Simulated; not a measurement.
# Pb6Lu2, revPBE: a self-consistent calculation at fixed positions

Program: an electronic-structure code (development build), plane waves with its own PAW datasets. The cell is strained, with displaced atoms. It was generated, and needn't be a real material.

## Input

Lengths are in Å, energies in eV and positions fractional. Keys for the starting density, mixing and convergence are left out.

```yaml
crystal:
  lattice:
    - [9.483908, 0.036429, -0.075047]
    - [0.018214, 4.763306, 0.021789]
    - [-0.037523, 0.021789, 4.828519]
  atoms:
    - { symbol: Pb, position: [0.002072, 0.559897, 0.506719] }
    - { symbol: Pb, position: [0.492753, 0.526676, 0.517596] }
    - { symbol: Pb, position: [0.255914, 0.983387, 0.528325] }
    - { symbol: Pb, position: [0.768178, 0.994917, 0.515448] }
    - { symbol: Pb, position: [0.262398, 0.481392, 0.017815] }
    - { symbol: Pb, position: [0.773226, 0.483771, 0.00183] }
    - { symbol: Lu, position: [0.998854, 0.991044, 0.999923] }
    - { symbol: Lu, position: [0.515699, 0.987652, 0.992041] }
kpoints:
  mp_grid: { grid: [2, 4, 4], shift: [0.0, 0.0, 0.5] }
magnetization:
  spin_polarized: false
scf:
  occupations: { method: fermi_dirac }
  lower_state_search: "off"
hamiltonian:
  pseudopotentials: { kind: paw }
  xc: revpbe
basis:
  ecutwfc: 420
```

## Result

- Free energy: -100986.4280 eV per cell, -12623.3035 eV per atom (its zero depends on the PAW datasets)
- Energy extrapolated to zero smearing: -100986.3441 eV per cell
- Valence electrons: 134
- k-points at the start of the run: 16
- Spin: not polarised

Electrons near each atom are the smooth valence density's integral over a sphere (radii in Å: Pb 1.40, Lu 1.40). The spheres may overlap, only waves up to 11 Å⁻¹ are summed, and the values aren't ionic charges.

| Atom | Electrons |
|---|---|
| Pb 1 | 12.13 |
| Pb 2 | 12.09 |
| Pb 3 | 12.09 |
| Pb 4 | 12.11 |
| Pb 5 | 12.08 |
| Pb 6 | 12.11 |
| Lu 7 | 22.81 |
| Lu 8 | 22.75 |

Long-wave Fourier components of the smooth valence density, as its integral over the cell times exp(-iG·r), in electrons:

| h k l | d, Å | Re | Im |
|---|---|---|---|
| 1 0 0 | 9.483 | 2.01 | 1.59 |
| 0 0 1 | 4.828 | 20.9 | 4.32 |
| 0 1 0 | 4.763 | 21.5 | 7.60 |
| 2 0 0 | 4.741 | 21.1 | 4.77 |
| 1 0 -1 | 4.330 | 0.24 | 4.25 |
| 1 0 1 | 4.275 | -0.23 | 1.09 |
| 1 1 0 | 4.270 | 1.32 | 4.29 |
| 1 -1 0 | 4.243 | 0.27 | 1.22 |
| 2 0 -1 | 3.410 | 19.4 | -3.57 |
| 0 1 1 | 3.406 | 18.5 | -1.93 |
| 0 1 -1 | 3.375 | 19.7 | -7.96 |
| 2 1 0 | 3.373 | 20.1 | 2.58 |
| 2 0 1 | 3.357 | 19.3 | -1.61 |
| 2 -1 0 | 3.347 | 19.1 | -12.4 |

This state isn't known to be the ground state.
